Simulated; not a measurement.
# CuO2Ca2Br2, PBE: a self-consistent calculation at fixed positions

Program: an electronic-structure code (development build), plane waves with its own PAW datasets. The cell is strained, with displaced atoms. It was generated, and needn't be a real material.

## Input

Lengths are in Å, energies in eV and positions fractional. Keys for the starting density, mixing and convergence are left out.

```yaml
crystal:
  lattice:
    - [-0.002674, 3.940336, -0.007039]
    - [3.930008, -0.002674, 0.012084]
    - [1.936749, 1.984512, -8.765173]
  atoms:
    - { symbol: Cu, position: [0.032537, 0.993152, 0.995243] }
    - { symbol: O, position: [0.473627, 0.057045, 0.998674] }
    - { symbol: O, position: [0.027853, 0.475857, 0.998307] }
    - { symbol: Ca, position: [0.401839, 0.44125, 0.177007] }
    - { symbol: Ca, position: [0.573081, 0.670743, 0.823284] }
    - { symbol: Br, position: [0.23427, 0.172652, 0.655657] }
    - { symbol: Br, position: [0.836155, 0.850037, 0.338083] }
kpoints:
  mp_grid: { grid: [5, 5, 2], shift: [0.5, 0.0, 0.0] }
magnetization:
  spin_polarized: false
scf:
  occupations: { method: fermi_dirac }
  lower_state_search: "off"
hamiltonian:
  pseudopotentials: { kind: paw }
  xc: pbe
basis:
  ecutwfc: 420
```

## Result

- Free energy: -16967.6170 eV per cell, -2423.9453 eV per atom (its zero depends on the PAW datasets)
- Energy extrapolated to zero smearing: -16967.6000 eV per cell
- Valence electrons: 65
- k-points at the start of the run: 26
- Spin: not polarised

Electrons near each atom are the smooth valence density's integral over a sphere (radii in Å: Cu 1.40, O 0.95, Ca 1.40, Br 1.40). The spheres may overlap, only waves up to 11 Å⁻¹ are summed, and the values aren't ionic charges.

| Atom | Electrons |
|---|---|
| Cu 1 | 19.31 |
| O 2 | 5.69 |
| O 3 | 5.66 |
| Ca 4 | 8.45 |
| Ca 5 | 8.49 |
| Br 6 | 6.12 |
| Br 7 | 6.11 |

Long-wave Fourier components of the smooth valence density, as its integral over the cell times exp(-iG·r), in electrons:

| h k l | d, Å | Re | Im |
|---|---|---|---|
| 0 0 1 | 8.768 | 31.1 | 0.52 |
| 0 0 2 | 4.384 | 14.6 | 1.05 |
| 1 0 1 | 3.847 | 9.56 | -6.44 |
| 1 0 0 | 3.841 | 6.62 | -6.47 |
| 0 1 0 | 3.840 | 10.6 | 1.30 |
| 0 1 1 | 3.830 | 7.50 | 2.70 |
| 1 0 2 | 3.273 | 9.58 | -2.42 |
| 0 1 -1 | 3.271 | 10.9 | -2.63 |
| 1 0 -1 | 3.262 | 9.06 | -3.45 |
| 0 1 2 | 3.252 | 7.18 | -0.36 |
| 0 0 3 | 2.922 | 17.5 | 1.89 |
| 1 -1 0 | 2.784 | 19.8 | -0.61 |
| 1 1 1 | 2.781 | 20.0 | -5.08 |
| 1 -1 1 | 2.659 | 6.96 | -2.44 |

This state isn't known to be the ground state.
